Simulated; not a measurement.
# Eu4H8, PBE: a self-consistent calculation at fixed positions

Program: an electronic-structure code (development build), plane waves with its own PAW datasets. The cell matches entry 1521434 of the Crystallography Open Database, at 1.036 times its volume per atom.

## Input

Lengths are in Å, energies in eV and positions fractional. Keys for the starting density, mixing and convergence are left out.

```yaml
crystal:
  lattice:
    - [6.313215, 0.0, 0.0]
    - [0.0, 3.841155, 0.0]
    - [0.0, 0.0, 7.281599]
  atoms:
    - { symbol: Eu, position: [0.26, 0.25, 0.3873] }
    - { symbol: Eu, position: [0.24, 0.75, 0.8873] }
    - { symbol: Eu, position: [0.76, 0.25, 0.1127] }
    - { symbol: Eu, position: [0.74, 0.75, 0.6127] }
    - { symbol: H, position: [0.0284, 0.25, 0.6785] }
    - { symbol: H, position: [0.4716, 0.75, 0.1785] }
    - { symbol: H, position: [0.5284, 0.25, 0.8215] }
    - { symbol: H, position: [0.9716, 0.75, 0.3215] }
    - { symbol: H, position: [0.1444, 0.25, 0.0721] }
    - { symbol: H, position: [0.3556, 0.75, 0.5721] }
    - { symbol: H, position: [0.6444, 0.25, 0.4279] }
    - { symbol: H, position: [0.8556, 0.75, 0.9279] }
kpoints:
  mp_grid: { grid: [3, 5, 3], shift: [0.0, 0.5, 0.0] }
magnetization:
  spin_polarized: false
scf:
  occupations: { method: fermi_dirac }
  lower_state_search: "off"
hamiltonian:
  pseudopotentials: { kind: paw }
  xc: pbe
basis:
  ecutwfc: 420
```

## Result

- Free energy: -35172.3969 eV per cell, -2931.0331 eV per atom (its zero depends on the PAW datasets)
- Energy extrapolated to zero smearing: -35170.7426 eV per cell
- Valence electrons: 76
- k-points at the start of the run: 12
- Spin: not polarised

Electrons near each atom are the smooth valence density's integral over a sphere (radii in Å: Eu 1.40, H 0.66). The spheres may overlap, only waves up to 11 Å⁻¹ are summed, and the values aren't ionic charges.

| Atom | Electrons |
|---|---|
| Eu 1 | 14.69 |
| Eu 2 | 14.69 |
| Eu 3 | 14.69 |
| Eu 4 | 14.69 |
| H 5 | 0.60 |
| H 6 | 0.60 |
| H 7 | 0.60 |
| H 8 | 0.60 |
| H 9 | 0.65 |
| H 10 | 0.65 |
| H 11 | 0.65 |
| H 12 | 0.65 |

Long-wave Fourier components of the smooth valence density, as its integral over the cell times exp(-iG·r), in electrons:

| h k l | d, Å | Re | Im |
|---|---|---|---|
| 1 0 1 | 4.770 | 2.99 | 0.00 |
| 1 0 -1 | 4.770 | 2.99 | 0.00 |
| 0 0 2 | 3.641 | 7.03 | 0.00 |
| 0 1 1 | 3.397 | -26.3 | 0.00 |
| 0 1 -1 | 3.397 | 26.3 | 0.00 |
| 2 0 0 | 3.157 | -37.8 | 0.00 |
| 1 0 2 | 3.154 | 37.3 | 0.00 |
| 1 0 -2 | 3.154 | -37.3 | 0.00 |
| 1 1 1 | 2.992 | 27.3 | 0.00 |
| 1 1 -1 | 2.992 | 27.3 | 0.00 |
| 1 -1 1 | 2.992 | -27.3 | 0.00 |
| 1 -1 -1 | 2.992 | -27.3 | 0.00 |
| 2 0 1 | 2.896 | 2.68 | 0.00 |
| 2 0 -1 | 2.896 | -2.68 | 0.00 |

This state isn't known to be the ground state.
